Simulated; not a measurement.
# Na4S4C4N4, r2SCAN: a self-consistent calculation at fixed positions

Program: an electronic-structure code (development build), plane waves with its own PAW datasets. The cell is strained, with displaced atoms. It was generated, and needn't be a real material.

## Input

Lengths are in Å, energies in eV and positions fractional. Keys for the starting density, mixing and convergence are left out.

```yaml
crystal:
  lattice:
    - [13.475012, -0.026751, 0.014407]
    - [-0.008177, 4.148926, 0.01563]
    - [0.006094, 0.021629, 5.568531]
  atoms:
    - { symbol: Na, position: [0.391078, 0.242488, 0.940667] }
    - { symbol: Na, position: [0.107892, 0.763077, 0.43962] }
    - { symbol: Na, position: [0.891463, 0.25658, 0.568713] }
    - { symbol: Na, position: [0.605231, 0.75834, 0.06865] }
    - { symbol: S, position: [0.183259, 0.260711, 0.110893] }
    - { symbol: S, position: [0.313169, 0.752512, 0.609466] }
    - { symbol: S, position: [0.688308, 0.230369, 0.387806] }
    - { symbol: S, position: [0.815683, 0.756941, 0.878864] }
    - { symbol: C, position: [0.113244, 0.247661, 0.877849] }
    - { symbol: C, position: [0.387413, 0.757507, 0.382171] }
    - { symbol: C, position: [0.611398, 0.247906, 0.620827] }
    - { symbol: C, position: [0.88799, 0.753402, 0.122514] }
    - { symbol: "N", position: [0.06078, 0.242107, 0.703205] }
    - { symbol: "N", position: [0.437177, 0.741427, 0.203262] }
    - { symbol: "N", position: [0.563171, 0.248414, 0.789714] }
    - { symbol: "N", position: [0.937193, 0.743462, 0.294718] }
kpoints:
  mp_grid: { grid: [2, 4, 3], shift: [0.0, 0.0, 0.5] }
magnetization:
  spin_polarized: false
scf:
  occupations: { method: fermi_dirac }
  lower_state_search: "off"
hamiltonian:
  pseudopotentials: { kind: paw }
  xc: r2scan
basis:
  ecutwfc: 500
```

## Result

- Free energy: -12130.5204 eV per cell, -758.1575 eV per atom (its zero depends on the PAW datasets)
- Energy extrapolated to zero smearing: -12130.5204 eV per cell
- Valence electrons: 96
- k-points at the start of the run: 14
- Spin: not polarised

Electrons near each atom are the smooth valence density's integral over a sphere (radii in Å: Na 1.40, S 1.32, C 1.06, N 1.02). The spheres may overlap, only waves up to 11 Å⁻¹ are summed, and the values aren't ionic charges.

| Atom | Electrons |
|---|---|
| Na 1 | 8.22 |
| Na 2 | 8.24 |
| Na 3 | 8.25 |
| Na 4 | 8.24 |
| S 5 | 5.74 |
| S 6 | 5.72 |
| S 7 | 5.64 |
| S 8 | 5.62 |
| C 9 | 4.77 |
| C 10 | 4.77 |
| C 11 | 4.92 |
| C 12 | 4.80 |
| N 13 | 5.27 |
| N 14 | 5.27 |
| N 15 | 5.42 |
| N 16 | 5.35 |

Long-wave Fourier components of the smooth valence density, as the integral over the cell of the density times exp(-iG·r), in electrons:

| h k l | d, Å | Re | Im |
|---|---|---|---|
| 1 0 0 | 13.475 | 0.19 | -0.04 |
| 2 0 0 | 6.737 | 8.52 | 0.19 |
| 0 0 1 | 5.568 | -0.41 | 0.20 |
| 1 0 1 | 5.150 | -14.8 | 0.31 |
| 1 0 -1 | 5.142 | -14.3 | -1.01 |
| 3 0 0 | 4.492 | -0.36 | 0.14 |
| 2 0 1 | 4.297 | 0.36 | 0.08 |
| 2 0 -1 | 4.288 | 0.35 | 0.41 |
| 0 1 0 | 4.149 | 1.62 | -0.01 |
| 1 -1 0 | 3.970 | -0.60 | 0.24 |
| 1 1 0 | 3.961 | -0.25 | -0.04 |
| 2 -1 0 | 3.539 | 2.86 | -1.50 |
| 2 1 0 | 3.526 | -3.02 | -0.89 |
| 3 0 1 | 3.500 | -3.66 | -0.12 |

This state isn't known to be the ground state.
